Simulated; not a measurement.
# Te4Ag2Sb2, r2SCAN: a self-consistent calculation at fixed positions

Program: an electronic-structure code (development build), plane waves with its own PAW datasets. The cell is strained, with displaced atoms. It was generated, and needn't be a real material.

## Input

Lengths are in Å, energies in eV and positions fractional. Keys for the starting density, mixing and convergence are left out.

```yaml
crystal:
  lattice:
    - [6.306375, 3.769891, -0.006241]
    - [-2.088199, 3.74577, -0.034498]
    - [-2.07209, 1.192839, 6.996503]
  atoms:
    - { symbol: Te, position: [0.137425, 0.70732, 0.755095] }
    - { symbol: Te, position: [0.64859, 0.06342, 0.755809] }
    - { symbol: Te, position: [0.372803, 0.842439, 0.277275] }
    - { symbol: Te, position: [0.888807, 0.406753, 0.266399] }
    - { symbol: Ag, position: [0.224961, 0.326851, 0.48942] }
    - { symbol: Ag, position: [0.701311, 0.680609, 0.495138] }
    - { symbol: Sb, position: [0.021116, 0.996703, 0.057175] }
    - { symbol: Sb, position: [0.520733, 0.350656, 0.012834] }
kpoints:
  mp_grid: { grid: [3, 5, 3], shift: [0.0, 0.5, 0.5] }
magnetization:
  spin_polarized: false
scf:
  occupations: { method: gaussian, width: 0.1291 }
  lower_state_search: "off"
hamiltonian:
  pseudopotentials: { kind: paw }
  xc: r2scan
basis:
  ecutwfc: 500
```

## Result

- Free energy: -56184.8112 eV per cell, -7023.1014 eV per atom (its zero depends on the PAW datasets)
- Energy extrapolated to zero smearing: -56184.8068 eV per cell
- Valence electrons: 132
- k-points at the start of the run: 23
- Spin: not polarised

Electrons near each atom are the smooth valence density's integral over a sphere (radii in Å: Te 1.40, Ag 1.40, Sb 1.40). The spheres may overlap, only waves up to 11 Å⁻¹ are summed, and the values aren't ionic charges.

| Atom | Electrons |
|---|---|
| Te 1 | 14.05 |
| Te 2 | 14.13 |
| Te 3 | 14.24 |
| Te 4 | 14.20 |
| Ag 5 | 18.04 |
| Ag 6 | 18.05 |
| Sb 7 | 13.00 |
| Sb 8 | 12.94 |

Long-wave Fourier components of the smooth valence density, as the integral over the cell of the density times exp(-iG·r), in electrons:

| h k l | d, Å | Re | Im |
|---|---|---|---|
| 1 0 0 | 7.233 | -0.76 | -1.10 |
| 0 0 1 | 7.012 | -12.1 | -7.05 |
| 1 0 -1 | 5.537 | 4.70 | 4.99 |
| 1 0 1 | 4.648 | -0.29 | -1.95 |
| 0 1 0 | 4.117 | -4.63 | 1.86 |
| 0 1 1 | 4.081 | 12.6 | -1.18 |
| 1 1 0 | 3.703 | -4.07 | -0.47 |
| 2 0 0 | 3.616 | -8.84 | -17.3 |
| 1 -1 -1 | 3.592 | -8.05 | -13.8 |
| 1 1 1 | 3.517 | 0.28 | 15.9 |
| 0 0 2 | 3.506 | 3.35 | 1.88 |
| 2 0 -1 | 3.468 | 2.97 | 12.9 |
| 1 -1 0 | 3.466 | -0.12 | -1.86 |
| 1 0 -2 | 3.394 | -7.13 | 5.49 |

This state isn't known to be the ground state.
